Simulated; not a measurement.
# Co2Cr4, a composed functional: a self-consistent calculation at fixed positions

Program: an electronic-structure code (development build), plane waves with its own PAW datasets. The cell is a known structure type with other elements put in, at an estimated volume. It was generated, and needn't be a real material.

## Input

Lengths are in Å, energies in eV and positions fractional. Keys for the starting density, mixing and convergence are left out.

```yaml
crystal:
  lattice:
    - [0.0, 3.334641, 3.334641]
    - [3.334641, 0.0, 3.334641]
    - [3.334641, 3.334641, 0.0]
  atoms:
    - { symbol: Co, position: [0.0, 0.0, 0.0], spin: 3.0 }
    - { symbol: Co, position: [0.25, 0.25, 0.25], spin: 3.0 }
    - { symbol: Cr, position: [0.625, 0.625, 0.625], spin: 3.0 }
    - { symbol: Cr, position: [0.125, 0.625, 0.625], spin: 3.0 }
    - { symbol: Cr, position: [0.625, 0.625, 0.125], spin: 3.0 }
    - { symbol: Cr, position: [0.625, 0.125, 0.625], spin: 3.0 }
kpoints:
  mp_grid: { grid: [5, 5, 5], shift: [0, 0, 0] }
magnetization:
  spin_polarized: true
scf:
  occupations: { method: fermi_dirac }
hamiltonian:
  pseudopotentials: { kind: paw }
  xc: { exchange: pbe, correlation: pbe, exx: { coeff: 0.174 } }
basis:
  ecutwfc: 420
```

## Result

- Free energy: -23753.2073 eV per cell, -3958.8679 eV per atom (its zero depends on the PAW datasets)
- Energy extrapolated to zero smearing: -23753.1856 eV per cell
- Valence electrons: 90
- k-points at the start of the run: 10
- Spin: collinear
- Total spin moment of the cell: about 2.8 μB

Electrons near each atom are the smooth valence density's integral over a sphere (radii in Å: Co 1.39, Cr 1.40). The spheres may overlap, only waves up to 11 Å⁻¹ are summed, and the values aren't ionic charges. The spin moments are the program's own, from other spheres that don't overlap.

| Atom | Electrons | Spin moment, μB |
|---|---|---|
| Co 1 | 16.55 | 1.87 |
| Co 2 | 16.55 | 1.87 |
| Cr 3 | 13.99 | 2.00 |
| Cr 4 | 13.99 | 2.00 |
| Cr 5 | 13.98 | -2.26 |
| Cr 6 | 13.98 | -2.26 |

Long-wave Fourier components of the smooth valence density, as its integral over the cell times exp(-iG·r), in electrons:

| h k l | d, Å | Re | Im |
|---|---|---|---|
| 0 0 1 | 3.850 | -1.31 | 1.31 |
| 0 1 0 | 3.850 | -1.31 | 1.31 |
| 1 0 0 | 3.850 | -1.30 | 1.29 |
| 1 1 1 | 3.850 | -1.29 | -1.30 |
| 0 1 1 | 3.335 | 0.00 | -0.03 |
| 0 1 -1 | 2.358 | 21.8 | 0.00 |
| 1 0 -1 | 2.358 | 21.8 | 0.00 |
| 1 1 2 | 2.358 | 21.8 | 0.00 |
| 1 2 1 | 2.358 | 21.8 | 0.00 |
| 1 -1 0 | 2.358 | 21.8 | 0.00 |
| 2 1 1 | 2.358 | 21.9 | 0.00 |
| 0 1 2 | 2.011 | 18.8 | 18.8 |
| 0 2 1 | 2.011 | 18.8 | 18.8 |
| 1 0 2 | 2.011 | 18.9 | 18.9 |

This state isn't known to be the ground state.
